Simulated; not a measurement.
# F5KAgCs2, Hartree-Fock: a self-consistent calculation at fixed positions

Program: an electronic-structure code (development build), plane waves with its own PAW datasets. The cell is a crystal's, with a point defect. It was generated, and needn't be a real material.

## Input

Lengths are in Å, energies in eV and positions fractional. Keys for the starting density, mixing and convergence are left out.

```yaml
crystal:
  lattice:
    - [0.047526, 4.537299, 4.49052]
    - [4.579615, -0.021745, 4.559791]
    - [4.581025, 4.60798, -0.023155]
  atoms:
    - { symbol: F, position: [0.764028, 0.220534, 0.220314] }
    - { symbol: F, position: [0.192235, 0.798126, 0.228941] }
    - { symbol: F, position: [0.245676, 0.792559, 0.727543] }
    - { symbol: F, position: [0.790615, 0.196917, 0.741242] }
    - { symbol: F, position: [0.812088, 0.717864, 0.256815] }
    - { symbol: K, position: [0.518403, 0.465701, 0.514301] }
    - { symbol: Ag, position: [0.963315, 0.030046, 0.998918] }
    - { symbol: Cs, position: [0.223722, 0.273083, 0.236825] }
    - { symbol: Cs, position: [0.778563, 0.746658, 0.743944] }
kpoints:
  mp_grid: { grid: [3, 2, 2], shift: [0, 0, 0] }
magnetization:
  spin_polarized: false
scf:
  occupations: { method: fermi_dirac }
hamiltonian:
  pseudopotentials: { kind: paw }
  xc: hf
basis:
  ecutwfc: 420
```

## Result

The hybrid ran on the mesh above. Its free energy and density were then corrected to a 4×4×4 mesh, by adding the change that a PBE run showed between the two meshes.

- Free energy: -24267.2955 eV per cell, -2696.3662 eV per atom (its zero depends on the PAW datasets)
- Valence electrons: 81
- k-points at the start of the run: 8
- Spin: not polarised

Electrons near each atom are the smooth valence density's integral over a sphere (radii in Å: F 0.96, K 1.40, Ag 1.40, Cs 1.40). The spheres may overlap, only waves up to 11 Å⁻¹ are summed, and the values aren't ionic charges.

| Atom | Electrons |
|---|---|
| F 1 | 6.87 |
| F 2 | 6.80 |
| F 3 | 6.79 |
| F 4 | 6.84 |
| F 5 | 6.84 |
| K 6 | 7.92 |
| Ag 7 | 18.21 |
| Cs 8 | 6.67 |
| Cs 9 | 6.67 |

Long-wave Fourier components of the smooth valence density, as its integral over the cell times exp(-iG·r), in electrons:

| h k l | d, Å | Re | Im |
|---|---|---|---|
| 0 0 1 | 5.300 | 9.84 | -5.96 |
| 0 1 0 | 5.298 | 13.8 | 2.30 |
| 1 1 1 | 5.265 | 12.1 | 7.76 |
| 1 0 0 | 5.192 | 18.0 | 10.9 |
| 1 0 1 | 4.583 | 17.8 | -1.12 |
| 0 1 1 | 4.556 | 17.5 | -1.09 |
| 1 1 0 | 4.536 | 30.9 | 3.15 |
| 0 1 -1 | 3.257 | 19.6 | -4.74 |
| 1 1 2 | 3.249 | 8.75 | -6.78 |
| 1 2 1 | 3.231 | 19.6 | 0.50 |
| 1 -1 0 | 3.214 | 7.86 | 0.17 |
| 1 0 -1 | 3.198 | 19.1 | 6.02 |
| 2 1 1 | 3.191 | 20.4 | 4.63 |
| 1 0 2 | 2.781 | -0.60 | -1.64 |

This state isn't known to be the ground state.
